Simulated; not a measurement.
# Cr2O8V2, a composed functional: a self-consistent calculation at fixed positions

Program: an electronic-structure code (development build), plane waves with its own PAW datasets. The cell is strained, with displaced atoms. It was generated, and needn't be a real material.

## Input

Lengths are in Å, energies in eV and positions fractional. Keys for the starting density, mixing and convergence are left out.

```yaml
crystal:
  lattice:
    - [2.89886123, 4.18390541, 0.0121213]
    - [2.75753976, -4.08803821, -0.02323582]
    - [0.01193095, -0.02574677, -6.03810804]
  atoms:
    - { symbol: Cr, position: [0.00267572, 0.00196349, 0.00056093] }
    - { symbol: Cr, position: [0.00409803, 0.00037244, 0.497706] }
    - { symbol: O, position: [0.24020419, 0.75769969, 0.97417343] }
    - { symbol: O, position: [0.75802052, 0.24425103, 0.47410482] }
    - { symbol: O, position: [0.76146135, 0.24382263, 0.0257788] }
    - { symbol: O, position: [0.24337002, 0.7567704, 0.52754784] }
    - { symbol: O, position: [0.72612517, 0.77487907, 0.74658055] }
    - { symbol: O, position: [0.27583782, 0.22218698, 0.24673622] }
    - { symbol: O, position: [0.77387969, 0.72147486, 0.25054106] }
    - { symbol: O, position: [0.22092044, 0.26976125, 0.75015267] }
    - { symbol: V, position: [0.35398089, 0.6444241, 0.74837457] }
    - { symbol: V, position: [0.64724524, 0.35417549, 0.24696125] }
kpoints:
  mp_grid: { grid: [4, 4, 3], shift: [0.0, 0.0, 0.0] }
magnetization:
  spin_polarized: false
scf:
  occupations: { method: gaussian, width: 0.0604 }
  lower_state_search: "off"
hamiltonian:
  pseudopotentials: { kind: paw }
  xc: { exchange: r2scan, correlation: pbe }
basis:
  ecutwfc: 500
```

## Result

- Free energy: -17150.3863 eV per cell, -1429.1989 eV per atom (its zero depends on the PAW datasets)
- Energy extrapolated to zero smearing: -17150.3737 eV per cell
- Valence electrons: 102
- k-points at the start of the run: 26
- Spin: not polarised

Electrons near each atom are the smooth valence density's integral over a sphere (radii in Å: Cr 1.40, O 0.95, V 1.40). The spheres may overlap, only waves up to 11 Å⁻¹ are summed, and the values aren't ionic charges.

| Atom | Electrons |
|---|---|
| Cr 1 | 13.53 |
| Cr 2 | 13.49 |
| O 3 | 5.78 |
| O 4 | 5.79 |
| O 5 | 5.81 |
| O 6 | 5.82 |
| O 7 | 5.75 |
| O 8 | 5.77 |
| O 9 | 5.81 |
| O 10 | 5.80 |
| V 11 | 15.11 |
| V 12 | 15.26 |

Long-wave Fourier components of the smooth valence density, as the integral over the cell of the density times exp(-iG·r), in electrons:

| h k l | d, Å | Re | Im |
|---|---|---|---|
| 0 0 1 | 6.038 | 0.10 | -0.16 |
| 1 0 0 | 4.743 | 11.7 | -0.39 |
| 0 1 0 | 4.595 | 11.1 | -0.26 |
| 1 -1 0 | 4.134 | 15.5 | -0.51 |
| 1 0 -1 | 3.732 | -17.8 | 0.09 |
| 1 0 1 | 3.727 | 18.1 | 0.02 |
| 0 1 1 | 3.671 | -17.8 | -0.58 |
| 0 1 -1 | 3.642 | 17.7 | -0.47 |
| 1 -1 -1 | 3.425 | 22.7 | -0.12 |
| 1 -1 1 | 3.397 | -22.7 | -0.14 |
| 0 0 2 | 3.019 | 1.00 | -0.70 |
| 1 1 0 | 2.827 | 33.3 | -1.08 |
| 1 1 1 | 2.564 | -0.06 | -0.14 |
| 1 1 -1 | 2.556 | 0.21 | 0.07 |

This state isn't known to be the ground state. Spin polarisation was switched off, and a magnetic state may lie much lower.
